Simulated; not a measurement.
# K4AsSb2, r2SCAN: a self-consistent calculation at fixed positions

Program: an electronic-structure code (development build), plane waves with its own PAW datasets. The cell is a known structure type with other elements put in, at an estimated volume. It was generated, and needn't be a real material.

## Input

Lengths are in Å, energies in eV and positions fractional. Keys for the starting density, mixing and convergence are left out.

```yaml
crystal:
  lattice:
    - [5.973001, 0.0, 0.0]
    - [2.986085, 5.17349, 0.0]
    - [2.986366, 1.724497, 9.297954]
  atoms:
    - { symbol: K, position: [0.7912, 0.7912, 0.6264] }
    - { symbol: K, position: [0.2088, 0.2088, 0.3736] }
    - { symbol: K, position: [0.61521, 0.61521, 0.15437] }
    - { symbol: K, position: [0.38479, 0.38479, 0.84563] }
    - { symbol: As, position: [0.0, 0.0, 0.0] }
    - { symbol: Sb, position: [0.91465, 0.91465, 0.25605] }
    - { symbol: Sb, position: [0.08535, 0.08535, 0.74395] }
kpoints:
  mp_grid: { grid: [4, 4, 2], shift: [0.0, 0.0, 0.5] }
magnetization:
  spin_polarized: false
scf:
  occupations: { method: fermi_dirac }
  lower_state_search: "off"
hamiltonian:
  pseudopotentials: { kind: paw }
  xc: r2scan
basis:
  ecutwfc: 500
```

## Result

- Free energy: -24034.4989 eV per cell, -3433.4998 eV per atom (its zero depends on the PAW datasets)
- Energy extrapolated to zero smearing: -24034.4109 eV per cell
- Valence electrons: 81
- k-points at the start of the run: 16
- Spin: not polarised

Electrons near each atom are the smooth valence density's integral over a sphere (radii in Å: K 1.40, As 1.40, Sb 1.40). The spheres may overlap, only waves up to 11 Å⁻¹ are summed, and the values aren't ionic charges.

| Atom | Electrons |
|---|---|
| K 1 | 7.83 |
| K 2 | 7.83 |
| K 3 | 7.83 |
| K 4 | 7.83 |
| As 5 | 14.30 |
| Sb 6 | 13.21 |
| Sb 7 | 13.21 |

Long-wave Fourier components of the smooth valence density, as its integral over the cell times exp(-iG·r), in electrons:

| h k l | d, Å | Re | Im |
|---|---|---|---|
| 0 0 1 | 9.298 | 11.0 | 0.00 |
| 0 1 0 | 5.087 | 27.1 | 0.00 |
| 1 0 0 | 5.086 | 27.1 | 0.00 |
| 1 1 1 | 5.086 | 27.1 | 0.00 |
| 0 1 1 | 4.851 | 14.1 | 0.00 |
| 1 0 1 | 4.850 | 14.1 | 0.00 |
| 1 1 0 | 4.850 | 14.1 | 0.00 |
| 0 0 2 | 4.649 | -16.3 | 0.00 |
| 0 1 -1 | 4.155 | -5.99 | 0.00 |
| 1 0 -1 | 4.155 | -5.99 | 0.00 |
| 1 1 2 | 4.155 | -5.99 | 0.00 |
| 0 1 2 | 3.793 | 14.8 | 0.00 |
| 1 0 2 | 3.793 | 14.8 | 0.00 |
| 1 1 -1 | 3.793 | 14.8 | 0.00 |

This state isn't known to be the ground state.
